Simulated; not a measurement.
# B6Si, r2SCAN: a self-consistent calculation at fixed positions

Program: an electronic-structure code (development build), plane waves with its own PAW datasets. The cell is a known structure type with other elements put in, at an estimated volume, with no exact symmetry. It was generated, and needn't be a real material.

## Input

Lengths are in Å, energies in eV and positions fractional. Keys for the starting density, mixing and convergence are left out.

```yaml
crystal:
  lattice:
    - [4.17717635, 0.06990779, -0.02576672]
    - [0.06990779, 4.24659091, -0.06330378]
    - [-0.02576672, -0.06330378, 4.17978554]
  atoms:
    - { symbol: B, position: [0.214038, 0.459966, 0.484231] }
    - { symbol: B, position: [0.486708, 0.231993, 0.496261] }
    - { symbol: B, position: [0.784122, 0.497242, 0.500472] }
    - { symbol: B, position: [0.525043, 0.786909, 0.513875] }
    - { symbol: B, position: [0.50166, 0.513061, 0.215798] }
    - { symbol: B, position: [0.501413, 0.495746, 0.772861] }
    - { symbol: Si, position: [0.955878, 0.032197, 0.998386] }
kpoints:
  mp_grid: { grid: [4, 4, 4], shift: [0.5, 0.0, 0.5] }
magnetization:
  spin_polarized: false
scf:
  occupations: { method: fermi_dirac }
  lower_state_search: "off"
hamiltonian:
  pseudopotentials: { kind: paw }
  xc: r2scan
basis:
  ecutwfc: 500
```

## Result

- Free energy: -1573.0259 eV per cell, -224.7180 eV per atom (its zero depends on the PAW datasets)
- Energy extrapolated to zero smearing: -1573.0250 eV per cell
- Valence electrons: 22
- k-points at the start of the run: 32
- Spin: not polarised

Electrons near each atom are the smooth valence density's integral over a sphere (radii in Å: B 1.15, Si 1.40). The spheres may overlap, only waves up to 11 Å⁻¹ are summed, and the values aren't ionic charges.

| Atom | Electrons |
|---|---|
| B 1 | 3.70 |
| B 2 | 3.90 |
| B 3 | 3.75 |
| B 4 | 3.48 |
| B 5 | 3.61 |
| B 6 | 3.73 |
| Si 7 | 2.41 |

Long-wave Fourier components of the smooth valence density, as its integral over the cell times exp(-iG·r), in electrons:

| h k l | d, Å | Re | Im |
|---|---|---|---|
| 0 1 0 | 4.243 | -5.74 | -0.86 |
| 0 0 1 | 4.178 | -5.67 | -0.02 |
| 1 0 0 | 4.175 | -5.55 | 0.67 |
| 1 1 0 | 3.026 | 2.06 | -0.08 |
| 0 1 -1 | 3.022 | 2.78 | 0.19 |
| 1 0 -1 | 2.971 | 2.66 | 0.26 |
| 1 0 1 | 2.936 | 2.29 | -0.04 |
| 0 1 1 | 2.934 | 2.54 | 0.46 |
| 1 -1 0 | 2.928 | 3.04 | 0.38 |
| 1 1 -1 | 2.486 | 1.97 | -0.04 |
| 1 1 1 | 2.417 | 1.94 | 0.06 |
| 1 -1 1 | 2.412 | 0.93 | 0.20 |
| 1 -1 -1 | 2.384 | 0.67 | 0.14 |
| 0 2 0 | 2.122 | 1.41 | 0.42 |

This state isn't known to be the ground state.
